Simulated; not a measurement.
# KAlGeH, a composed functional: a self-consistent calculation at fixed positions

Program: an electronic-structure code (development build), plane waves with its own PAW datasets. The cell is a known structure type with other elements put in, then strained and with its atoms displaced. It was generated, and needn't be a real material.

## Input

Lengths are in Å, energies in eV and positions fractional. Keys for the starting density, mixing and convergence are left out.

```yaml
crystal:
  lattice:
    - [2.140856, 3.739151, 0.006046]
    - [-2.166067, 3.753706, -0.019076]
    - [0.030159, -0.009031, 5.257186]
  atoms:
    - { symbol: K, position: [0.087947, 0.989707, 0.998492] }
    - { symbol: Al, position: [0.656916, 0.694825, 0.531374] }
    - { symbol: Ge, position: [0.309403, 0.321074, 0.470739] }
    - { symbol: H, position: [0.709833, 0.623452, 0.848554] }
kpoints:
  mp_grid: { grid: [5, 5, 4], shift: [0.5, 0.0, 0.5] }
magnetization:
  spin_polarized: false
scf:
  occupations: { method: fermi_dirac, width: 0.032 }
  lower_state_search: "off"
hamiltonian:
  pseudopotentials: { kind: paw }
  xc: { exchange: r2scan, correlation: pbe }
basis:
  ecutwfc: 500
```

## Result

- Free energy: -6401.3959 eV per cell, -1600.3490 eV per atom (its zero depends on the PAW datasets)
- Energy extrapolated to zero smearing: -6401.3878 eV per cell
- Valence electrons: 27
- k-points at the start of the run: 50
- Spin: not polarised

Electrons near each atom are the smooth valence density's integral over a sphere (radii in Å: K 1.40, Al 1.40, Ge 1.40, H 0.66). The spheres may overlap, only waves up to 11 Å⁻¹ are summed, and the values aren't ionic charges.

| Atom | Electrons |
|---|---|
| K 1 | 7.87 |
| Al 2 | 2.22 |
| Ge 3 | 13.00 |
| H 4 | 0.68 |

Long-wave Fourier components of the smooth valence density, as its integral over the cell times exp(-iG·r), in electrons:

| h k l | d, Å | Re | Im |
|---|---|---|---|
| 0 0 1 | 5.257 | -6.10 | -1.06 |
| 1 1 0 | 3.746 | -3.15 | 3.61 |
| 0 1 0 | 3.745 | 0.30 | -7.91 |
| 1 0 0 | 3.723 | 0.35 | -11.6 |
| 0 1 -1 | 3.067 | 11.3 | 8.56 |
| 1 1 -1 | 3.056 | 9.22 | -10.3 |
| 1 0 1 | 3.050 | 5.69 | 6.74 |
| 1 1 1 | 3.046 | 13.2 | -8.56 |
| 0 1 1 | 3.033 | 6.92 | 9.18 |
| 1 0 -1 | 3.026 | 10.3 | 5.85 |
| 0 0 2 | 2.628 | 12.8 | 3.95 |
| 1 2 0 | 2.167 | 10.8 | 1.05 |
| 0 1 -2 | 2.163 | -1.66 | -4.98 |
| 1 0 2 | 2.156 | 2.42 | -9.87 |

This state isn't known to be the ground state.
